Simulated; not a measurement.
# Cs2Cu3Br6, a composed functional: a self-consistent calculation at fixed positions

Program: an electronic-structure code (development build), plane waves with its own PAW datasets. The cell is a crystal's, with a point defect. It was generated, and needn't be a real material.

## Input

Lengths are in Å, energies in eV and positions fractional. Keys for the starting density, mixing and convergence are left out.

```yaml
crystal:
  lattice:
    - [5.134337, 6.115873, -0.090819]
    - [5.085879, -6.077134, -0.19231]
    - [0.166735, -0.047781, -6.040986]
  atoms:
    - { symbol: Cs, position: [0.692278, 0.325019, 0.742524] }
    - { symbol: Cs, position: [0.330407, 0.679726, 0.277675] }
    - { symbol: Cu, position: [0.157006, 0.157042, 0.482256] }
    - { symbol: Cu, position: [0.165158, 0.162582, 0.981688] }
    - { symbol: Cu, position: [0.840437, 0.841628, 0.493209] }
    - { symbol: Br, position: [0.112911, 0.881925, 0.75212] }
    - { symbol: Br, position: [0.875042, 0.132103, 0.255186] }
    - { symbol: Br, position: [0.584469, 0.819571, 0.733482] }
    - { symbol: Br, position: [0.397356, 0.1556, 0.246135] }
    - { symbol: Br, position: [0.83429, 0.592537, 0.24871] }
    - { symbol: Br, position: [0.176041, 0.412585, 0.758181] }
kpoints:
  mp_grid: { grid: [3, 3, 3], shift: [0.5, 0.5, 0.5] }
magnetization:
  spin_polarized: false
scf:
  occupations: { method: gaussian, width: 0.1909 }
  lower_state_search: "off"
hamiltonian:
  pseudopotentials: { kind: paw }
  xc: { exchange: r2scan, correlation: pbe }
basis:
  ecutwfc: 500
```

## Result

- Free energy: -48028.0864 eV per cell, -4366.1897 eV per atom (its zero depends on the PAW datasets)
- Energy extrapolated to zero smearing: -48027.9906 eV per cell
- Valence electrons: 117
- k-points at the start of the run: 14
- Spin: not polarised

Electrons near each atom are the smooth valence density's integral over a sphere (radii in Å: Cs 1.40, Cu 1.40, Br 1.40). The spheres may overlap, only waves up to 11 Å⁻¹ are summed, and the values aren't ionic charges.

| Atom | Electrons |
|---|---|
| Cs 1 | 6.68 |
| Cs 2 | 6.68 |
| Cu 3 | 18.25 |
| Cu 4 | 18.29 |
| Cu 5 | 18.15 |
| Br 6 | 6.11 |
| Br 7 | 6.10 |
| Br 8 | 6.12 |
| Br 9 | 6.17 |
| Br 10 | 6.12 |
| Br 11 | 6.16 |

Long-wave Fourier components of the smooth valence density, as its integral over the cell times exp(-iG·r), in electrons:

| h k l | d, Å | Re | Im |
|---|---|---|---|
| 1 0 0 | 7.859 | 27.4 | -15.3 |
| 0 1 0 | 7.795 | 27.1 | -14.8 |
| 1 -1 0 | 6.096 | 46.5 | 0.34 |
| 0 0 1 | 6.033 | -19.2 | -0.63 |
| 1 1 0 | 5.104 | -18.3 | -17.2 |
| 0 1 1 | 4.898 | -9.40 | -16.6 |
| 1 0 1 | 4.862 | -7.95 | -14.9 |
| 1 0 -1 | 4.714 | -9.58 | -14.4 |
| 0 1 -1 | 4.654 | -9.66 | -14.5 |
| 1 -1 -1 | 4.324 | -14.1 | -1.50 |
| 1 -1 1 | 4.253 | -17.1 | -1.53 |
| 1 1 1 | 4.008 | 4.47 | -12.5 |
| 2 0 0 | 3.930 | -27.3 | -12.7 |
| 0 2 0 | 3.897 | -26.2 | -14.9 |

This state isn't known to be the ground state.
